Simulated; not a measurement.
# Er3CeYb8, a composed functional: a self-consistent calculation at fixed positions

Program: an electronic-structure code (development build), plane waves with its own PAW datasets. The cell is a crystal's, with a point defect. It was generated, and needn't be a real material.

## Input

Lengths are in Å, energies in eV and positions fractional. Keys for the starting density, mixing and convergence are left out.

```yaml
crystal:
  lattice:
    - [7.890612, -0.147275, -0.079564]
    - [-0.09385, 5.201334, -0.054132]
    - [-0.094863, -0.101281, 9.444079]
  atoms:
    - { symbol: Er, position: [0.22584, 0.181381, 0.390871] }
    - { symbol: Er, position: [0.213717, 0.746905, 0.905176] }
    - { symbol: Er, position: [0.795802, 0.239218, 0.108086] }
    - { symbol: Ce, position: [0.741884, 0.779587, 0.62168] }
    - { symbol: Yb, position: [0.984948, 0.265462, 0.646508] }
    - { symbol: Yb, position: [0.464857, 0.79041, 0.16726] }
    - { symbol: Yb, position: [0.553473, 0.267068, 0.830127] }
    - { symbol: Yb, position: [0.964083, 0.774258, 0.312407] }
    - { symbol: Yb, position: [0.159521, 0.295598, 0.075363] }
    - { symbol: Yb, position: [0.337078, 0.702228, 0.547069] }
    - { symbol: Yb, position: [0.640157, 0.220323, 0.420965] }
    - { symbol: Yb, position: [0.856261, 0.692321, 0.931817] }
kpoints:
  mp_grid: { grid: [3, 4, 2], shift: [0.0, 0.5, 0.0] }
magnetization:
  spin_polarized: false
scf:
  occupations: { method: fermi_dirac }
  lower_state_search: "off"
hamiltonian:
  pseudopotentials: { kind: paw }
  xc: { exchange: pbe, correlation: lyp }
basis:
  ecutwfc: 420
```

## Result

- Free energy: -153069.1551 eV per cell, -12755.7629 eV per atom (its zero depends on the PAW datasets)
- Energy extrapolated to zero smearing: -153067.9710 eV per cell
- Valence electrons: 270
- k-points at the start of the run: 12
- Spin: not polarised

Electrons near each atom are the smooth valence density's integral over a sphere (radii in Å: Er 1.40, Ce 1.40, Yb 1.40). The spheres may overlap, only waves up to 11 Å⁻¹ are summed, and the values aren't ionic charges.

| Atom | Electrons |
|---|---|
| Er 1 | 20.20 |
| Er 2 | 20.16 |
| Er 3 | 20.18 |
| Ce 4 | 9.52 |
| Yb 5 | 22.08 |
| Yb 6 | 22.02 |
| Yb 7 | 22.01 |
| Yb 8 | 22.07 |
| Yb 9 | 22.21 |
| Yb 10 | 22.11 |
| Yb 11 | 22.12 |
| Yb 12 | 22.24 |

Long-wave Fourier components of the smooth valence density, as its integral over the cell times exp(-iG·r), in electrons:

| h k l | d, Å | Re | Im |
|---|---|---|---|
| 0 0 1 | 9.441 | 8.58 | -15.1 |
| 1 0 0 | 7.885 | 14.2 | -3.72 |
| 1 0 -1 | 6.115 | 15.8 | 8.86 |
| 1 0 1 | 5.991 | 4.24 | 5.69 |
| 0 1 0 | 5.198 | -1.03 | -10.4 |
| 0 0 2 | 4.721 | 26.6 | 8.00 |
| 0 1 -1 | 4.596 | -13.7 | 30.7 |
| 0 1 1 | 4.512 | -13.9 | -7.51 |
| 1 -1 0 | 4.415 | -26.8 | 1.95 |
| 1 1 0 | 4.268 | 12.5 | 0.53 |
| 1 0 -2 | 4.088 | 3.65 | -8.98 |
| 1 0 2 | 4.014 | 1.52 | -22.1 |
| 1 -1 1 | 4.010 | 2.25 | -16.6 |
| 1 -1 -1 | 3.989 | -10.0 | -0.41 |

This state isn't known to be the ground state.
